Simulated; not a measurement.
# Si2O6Na4, a composed functional: a self-consistent calculation at fixed positions

Program: an electronic-structure code (development build), plane waves with its own PAW datasets. The cell matches entry 2310858 of the Crystallography Open Database, at 0.967 times its volume per atom.

## Input

Lengths are in Å, energies in eV and positions fractional. Keys for the starting density, mixing and convergence are left out.

```yaml
crystal:
  lattice:
    - [5.15694816, 2.97649357, 0.0]
    - [5.15694816, -2.97649357, 0.0]
    - [0.0, 0.0, -4.7564565]
  atoms:
    - { symbol: Si, position: [0.166, 0.834, 0.437] }
    - { symbol: Si, position: [0.834, 0.166, 0.937] }
    - { symbol: O, position: [0.416, 0.844, 0.5] }
    - { symbol: O, position: [0.584, 0.156, 0.0] }
    - { symbol: O, position: [0.156, 0.584, 0.5] }
    - { symbol: O, position: [0.844, 0.416, 0.0] }
    - { symbol: Na, position: [0.505, 0.827, 0.0] }
    - { symbol: Na, position: [0.495, 0.173, 0.5] }
    - { symbol: Na, position: [0.173, 0.495, 0.0] }
    - { symbol: Na, position: [0.827, 0.505, 0.5] }
    - { symbol: O, position: [0.077, 0.923, 0.105] }
    - { symbol: O, position: [0.923, 0.077, 0.605] }
kpoints:
  mp_grid: { grid: [4, 4, 4], shift: [0.0, 0.0, 0.5] }
magnetization:
  spin_polarized: false
scf:
  occupations: { method: gaussian, width: 0.0377 }
  lower_state_search: "off"
hamiltonian:
  pseudopotentials: { kind: paw }
  xc: { exchange: slater, correlation: lyp }
basis:
  ecutwfc: 420
```

## Result

- Free energy: -10317.1697 eV per cell, -859.7641 eV per atom (its zero depends on the PAW datasets)
- Energy extrapolated to zero smearing: -10317.1697 eV per cell
- Valence electrons: 80
- k-points at the start of the run: 14
- Spin: not polarised

Electrons near each atom are the smooth valence density's integral over a sphere (radii in Å: Si 1.40, O 0.95, Na 1.40). The spheres may overlap, only waves up to 11 Å⁻¹ are summed, and the values aren't ionic charges.

| Atom | Electrons |
|---|---|
| Si 1 | 7.85 |
| Si 2 | 7.85 |
| O 3 | 5.82 |
| O 4 | 5.82 |
| O 5 | 5.82 |
| O 6 | 5.82 |
| Na 7 | 8.53 |
| Na 8 | 8.53 |
| Na 9 | 8.53 |
| Na 10 | 8.53 |
| O 11 | 5.92 |
| O 12 | 5.92 |

Long-wave Fourier components of the smooth valence density, as its integral over the cell times exp(-iG·r), in electrons:

| h k l | d, Å | Re | Im |
|---|---|---|---|
| 1 1 0 | 5.157 | -1.12 | 0.00 |
| 0 1 0 | 5.156 | 0.32 | 0.00 |
| 1 0 0 | 5.156 | 0.32 | 0.00 |
| 0 1 1 | 3.496 | 3.69 | 0.23 |
| 0 1 -1 | 3.496 | -3.69 | 0.23 |
| 1 0 1 | 3.496 | -3.69 | -0.23 |
| 1 0 -1 | 3.496 | 3.69 | -0.23 |
| 1 2 0 | 2.977 | 26.2 | 0.00 |
| 2 1 0 | 2.977 | 26.2 | 0.00 |
| 1 -1 0 | 2.977 | -23.9 | 0.00 |
| 2 2 0 | 2.579 | -20.0 | 0.00 |
| 0 2 0 | 2.578 | 10.3 | 0.00 |
| 2 0 0 | 2.578 | 10.3 | 0.00 |
| 1 2 1 | 2.524 | 2.56 | -6.83 |

This state isn't known to be the ground state.
